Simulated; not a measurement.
# TlBiS2, r2SCAN: a self-consistent calculation at fixed positions

Program: an electronic-structure code (development build), plane waves with its own PAW datasets. The cell is a known structure type with other elements put in, at an estimated volume, with no exact symmetry. It was generated, and needn't be a real material.

## Input

Lengths are in Å, energies in eV and positions fractional. Keys for the starting density, mixing and convergence are left out.

```yaml
crystal:
  lattice:
    - [2.09535189, 3.47087365, -0.04497732]
    - [-1.98530008, 3.40733452, -0.07520343]
    - [0.01701129, -2.41599797, 7.11208355]
  atoms:
    - { symbol: Tl, position: [0.491855, 0.50067, 0.493068] }
    - { symbol: Bi, position: [0.017082, 0.012961, 0.009709] }
    - { symbol: S, position: [0.261557, 0.271236, 0.777671] }
    - { symbol: S, position: [0.724512, 0.752794, 0.197887] }
kpoints:
  mp_grid: { grid: [5, 5, 3], shift: [0.5, 0.5, 0.0] }
magnetization:
  spin_polarized: false
scf:
  occupations: { method: fermi_dirac, width: 0.0852 }
  lower_state_search: "off"
hamiltonian:
  pseudopotentials: { kind: paw }
  xc: r2scan
basis:
  ecutwfc: 500
```

## Result

- Free energy: -25682.8970 eV per cell, -6420.7242 eV per atom (its zero depends on the PAW datasets)
- Energy extrapolated to zero smearing: -25682.8967 eV per cell
- Valence electrons: 40
- k-points at the start of the run: 38
- Spin: not polarised

Electrons near each atom are the smooth valence density's integral over a sphere (radii in Å: Tl 1.40, Bi 1.40, S 1.32). The spheres may overlap, only waves up to 11 Å⁻¹ are summed, and the values aren't ionic charges.

| Atom | Electrons |
|---|---|
| Tl 1 | 11.21 |
| Bi 2 | 12.70 |
| S 3 | 5.29 |
| S 4 | 5.39 |

Long-wave Fourier components of the smooth valence density, as the integral over the cell of the density times exp(-iG·r), in electrons:

| h k l | d, Å | Re | Im |
|---|---|---|---|
| 0 0 1 | 7.068 | 4.20 | -1.04 |
| 0 0 2 | 3.534 | 11.3 | -1.27 |
| 1 0 0 | 3.506 | 0.20 | -1.39 |
| 1 1 -1 | 3.411 | 0.43 | -1.10 |
| 0 1 0 | 3.397 | 0.59 | -0.64 |
| 1 0 -1 | 3.377 | 10.2 | -0.15 |
| 0 1 -1 | 3.319 | 10.3 | 0.37 |
| 1 1 0 | 3.236 | 9.89 | -1.04 |
| 1 0 1 | 2.948 | 19.2 | -0.02 |
| 1 1 -2 | 2.931 | 19.2 | -1.70 |
| 0 1 1 | 2.857 | 18.6 | -0.78 |
| 1 0 -2 | 2.732 | -0.83 | 0.52 |
| 0 1 -2 | 2.723 | -0.99 | 1.30 |
| 1 1 1 | 2.625 | -1.05 | -2.29 |

This state isn't known to be the ground state.
